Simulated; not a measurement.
# Ca4Au4Pb2, PBE: a self-consistent calculation at fixed positions

Program: an electronic-structure code (development build), plane waves with its own PAW datasets. The cell is strained, with displaced atoms. It was generated, and needn't be a real material.

## Input

Lengths are in Å, energies in eV and positions fractional. Keys for the starting density, mixing and convergence are left out.

```yaml
crystal:
  lattice:
    - [8.122985, 0.062528, -0.029751]
    - [0.062528, 8.011785, -0.04066]
    - [-0.014159, -0.019351, 3.834752]
  atoms:
    - { symbol: Ca, position: [0.176312, 0.673627, 0.477567] }
    - { symbol: Ca, position: [0.331926, 0.170669, 0.512729] }
    - { symbol: Ca, position: [0.82833, 0.32847, 0.502036] }
    - { symbol: Ca, position: [0.67899, 0.824278, 0.508513] }
    - { symbol: Au, position: [0.629951, 0.115067, 0.988962] }
    - { symbol: Au, position: [0.874215, 0.61461, 0.984249] }
    - { symbol: Au, position: [0.372679, 0.875524, 0.971847] }
    - { symbol: Au, position: [0.125422, 0.385894, 0.006916] }
    - { symbol: Pb, position: [0.994475, 0.00106, 0.028582] }
    - { symbol: Pb, position: [0.507948, 0.504903, 0.0192] }
kpoints:
  mp_grid: { grid: [3, 3, 5], shift: [0.0, 0.5, 0.0] }
magnetization:
  spin_polarized: false
scf:
  occupations: { method: fermi_dirac, width: 0.0205 }
  lower_state_search: "off"
hamiltonian:
  pseudopotentials: { kind: paw }
  xc: pbe
basis:
  ecutwfc: 420
```

## Result

- Free energy: -83684.2048 eV per cell, -8368.4205 eV per atom (its zero depends on the PAW datasets)
- Energy extrapolated to zero smearing: -83684.1992 eV per cell
- Valence electrons: 144
- k-points at the start of the run: 23
- Spin: not polarised

Electrons near each atom are the smooth valence density's integral over a sphere (radii in Å: Ca 1.40, Au 1.40, Pb 1.40). The spheres may overlap, only waves up to 11 Å⁻¹ are summed, and the values aren't ionic charges.

| Atom | Electrons |
|---|---|
| Ca 1 | 8.48 |
| Ca 2 | 8.45 |
| Ca 3 | 8.48 |
| Ca 4 | 8.48 |
| Au 5 | 17.87 |
| Au 6 | 17.90 |
| Au 7 | 17.87 |
| Au 8 | 17.88 |
| Pb 9 | 12.01 |
| Pb 10 | 12.01 |

Long-wave Fourier components of the smooth valence density, as its integral over the cell times exp(-iG·r), in electrons:

| h k l | d, Å | Re | Im |
|---|---|---|---|
| 1 0 0 | 8.122 | 0.45 | 1.47 |
| 0 1 0 | 8.011 | -0.88 | 1.30 |
| 1 1 0 | 5.748 | -17.3 | -0.49 |
| 1 -1 0 | 5.660 | -19.0 | 1.16 |
| 2 0 0 | 4.061 | 1.78 | 0.50 |
| 0 2 0 | 4.005 | 9.31 | -0.76 |
| 0 0 1 | 3.834 | 47.6 | 1.50 |
| 2 1 0 | 3.645 | -18.4 | 0.66 |
| 1 2 0 | 3.615 | 21.1 | 2.43 |
| 2 -1 0 | 3.600 | 16.9 | 1.77 |
| 1 -2 0 | 3.571 | -18.2 | 0.78 |
| 1 0 -1 | 3.477 | 1.40 | 3.78 |
| 0 1 -1 | 3.472 | 0.51 | -1.50 |
| 1 0 1 | 3.458 | -0.53 | -2.20 |

This state isn't known to be the ground state.
